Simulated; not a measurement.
# Sc3GeSi, r2SCAN: a self-consistent calculation at fixed positions

Program: an electronic-structure code (development build), plane waves with its own PAW datasets. The cell is a known structure type with other elements put in, then strained and with its atoms displaced. It was generated, and needn't be a real material.

## Input

Lengths are in Å, energies in eV and positions fractional. Keys for the starting density, mixing and convergence are left out.

```yaml
crystal:
  lattice:
    - [4.650772, -0.001902, -0.003332]
    - [-0.001902, 4.684367, 0.008175]
    - [-0.003332, 0.008175, 4.682146]
  atoms:
    - { symbol: Sc, position: [0.005438, 0.498343, 0.515672] }
    - { symbol: Sc, position: [0.478993, 0.975563, 0.497071] }
    - { symbol: Sc, position: [0.464677, 0.511898, 0.012014] }
    - { symbol: Ge, position: [0.022039, 0.001292, 0.996514] }
    - { symbol: Si, position: [0.52565, 0.465482, 0.505641] }
kpoints:
  mp_grid: { grid: [4, 4, 4], shift: [0.5, 0.5, 0.5] }
magnetization:
  spin_polarized: false
scf:
  occupations: { method: fermi_dirac }
  lower_state_search: "off"
hamiltonian:
  pseudopotentials: { kind: paw }
  xc: r2scan
basis:
  ecutwfc: 500
```

## Result

- Free energy: -11364.3549 eV per cell, -2272.8710 eV per atom (its zero depends on the PAW datasets)
- Energy extrapolated to zero smearing: -11364.3210 eV per cell
- Valence electrons: 51
- k-points at the start of the run: 32
- Spin: not polarised

Electrons near each atom are the smooth valence density's integral over a sphere (radii in Å: Sc 1.40, Ge 1.40, Si 1.40). The spheres may overlap, only waves up to 11 Å⁻¹ are summed, and the values aren't ionic charges.

| Atom | Electrons |
|---|---|
| Sc 1 | 9.77 |
| Sc 2 | 9.76 |
| Sc 3 | 9.75 |
| Ge 4 | 12.76 |
| Si 5 | 4.37 |

Long-wave Fourier components of the smooth valence density, as its integral over the cell times exp(-iG·r), in electrons:

| h k l | d, Å | Re | Im |
|---|---|---|---|
| 0 1 0 | 4.684 | 0.74 | 1.20 |
| 0 0 1 | 4.682 | 0.78 | 0.39 |
| 1 0 0 | 4.651 | 0.97 | -4.50 |
| 0 1 1 | 3.317 | 5.22 | -0.33 |
| 0 1 -1 | 3.306 | 5.05 | -0.11 |
| 1 0 -1 | 3.302 | 5.19 | -3.49 |
| 1 -1 0 | 3.302 | 4.56 | 0.56 |
| 1 1 0 | 3.299 | 5.15 | -2.17 |
| 1 0 1 | 3.297 | 5.01 | -0.55 |
| 1 -1 -1 | 2.703 | 25.0 | 1.07 |
| 1 1 1 | 2.699 | 25.0 | 0.29 |
| 1 1 -1 | 2.695 | 24.9 | 1.63 |
| 1 -1 1 | 2.694 | 25.2 | -0.25 |
| 0 2 0 | 2.342 | 23.0 | 0.80 |

This state isn't known to be the ground state.
